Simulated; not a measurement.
# LuCuO6Sr2, r2SCAN: a self-consistent calculation at fixed positions

Program: an electronic-structure code (development build), plane waves with its own PAW datasets. The cell is a known structure type with other elements put in, at an estimated volume. It was generated, and needn't be a real material.

## Input

Lengths are in Å, energies in eV and positions fractional. Keys for the starting density, mixing and convergence are left out.

```yaml
crystal:
  lattice:
    - [0.0, 5.80125404, 0.0]
    - [5.80125404, 0.0, 0.0]
    - [2.90062651, 2.90062651, -4.14175798]
  atoms:
    - { symbol: Lu, position: [0.5, 0.5, 0.0] }
    - { symbol: Cu, position: [0.0, 0.0, 0.0] }
    - { symbol: O, position: [0.2277, 0.2861, 0.0] }
    - { symbol: O, position: [0.2861, 0.7723, 0.0] }
    - { symbol: O, position: [0.7723, 0.7139, 0.0] }
    - { symbol: O, position: [0.7139, 0.2277, 0.0] }
    - { symbol: O, position: [0.2571, 0.2571, 0.4858] }
    - { symbol: O, position: [0.7429, 0.7429, 0.5142] }
    - { symbol: Sr, position: [0.75, 0.25, 0.5] }
    - { symbol: Sr, position: [0.25, 0.75, 0.5] }
kpoints:
  mp_grid: { grid: [4, 4, 4], shift: [0.0, 0.0, 0.5] }
magnetization:
  spin_polarized: false
scf:
  occupations: { method: fermi_dirac }
  lower_state_search: "off"
hamiltonian:
  pseudopotentials: { kind: paw }
  xc: r2scan
basis:
  ecutwfc: 500
```

## Result

- Free energy: -31901.7876 eV per cell, -3190.1788 eV per atom (its zero depends on the PAW datasets)
- Energy extrapolated to zero smearing: -31901.6819 eV per cell
- Valence electrons: 100
- k-points at the start of the run: 12
- Spin: not polarised

Electrons near each atom are the smooth valence density's integral over a sphere (radii in Å: Lu 1.40, Cu 1.40, O 0.95, Sr 1.40). The spheres may overlap, only waves up to 11 Å⁻¹ are summed, and the values aren't ionic charges.

| Atom | Electrons |
|---|---|
| Lu 1 | 24.03 |
| Cu 2 | 18.41 |
| O 3 | 5.63 |
| O 4 | 5.63 |
| O 5 | 5.63 |
| O 6 | 5.63 |
| O 7 | 5.62 |
| O 8 | 5.62 |
| Sr 9 | 7.94 |
| Sr 10 | 7.94 |

Long-wave Fourier components of the smooth valence density, as its integral over the cell times exp(-iG·r), in electrons:

| h k l | d, Å | Re | Im |
|---|---|---|---|
| 0 1 0 | 4.752 | -5.70 | 0.00 |
| 0 1 1 | 4.752 | -5.70 | 0.00 |
| 1 0 0 | 4.752 | -5.70 | 0.00 |
| 1 0 1 | 4.752 | -5.70 | 0.00 |
| 0 0 1 | 4.142 | 34.0 | 0.00 |
| 1 1 1 | 4.102 | 33.3 | 0.00 |
| 1 -1 0 | 4.102 | 33.3 | 0.00 |
| 1 1 0 | 2.914 | 30.5 | 0.00 |
| 1 1 2 | 2.914 | 30.5 | 0.00 |
| 1 -1 1 | 2.914 | 30.5 | 0.00 |
| 1 -1 -1 | 2.914 | 30.5 | 0.00 |
| 0 2 1 | 2.901 | 32.2 | 0.00 |
| 2 0 1 | 2.901 | 32.2 | 0.00 |
| 0 1 -1 | 2.493 | -1.72 | 0.00 |

This state isn't known to be the ground state.
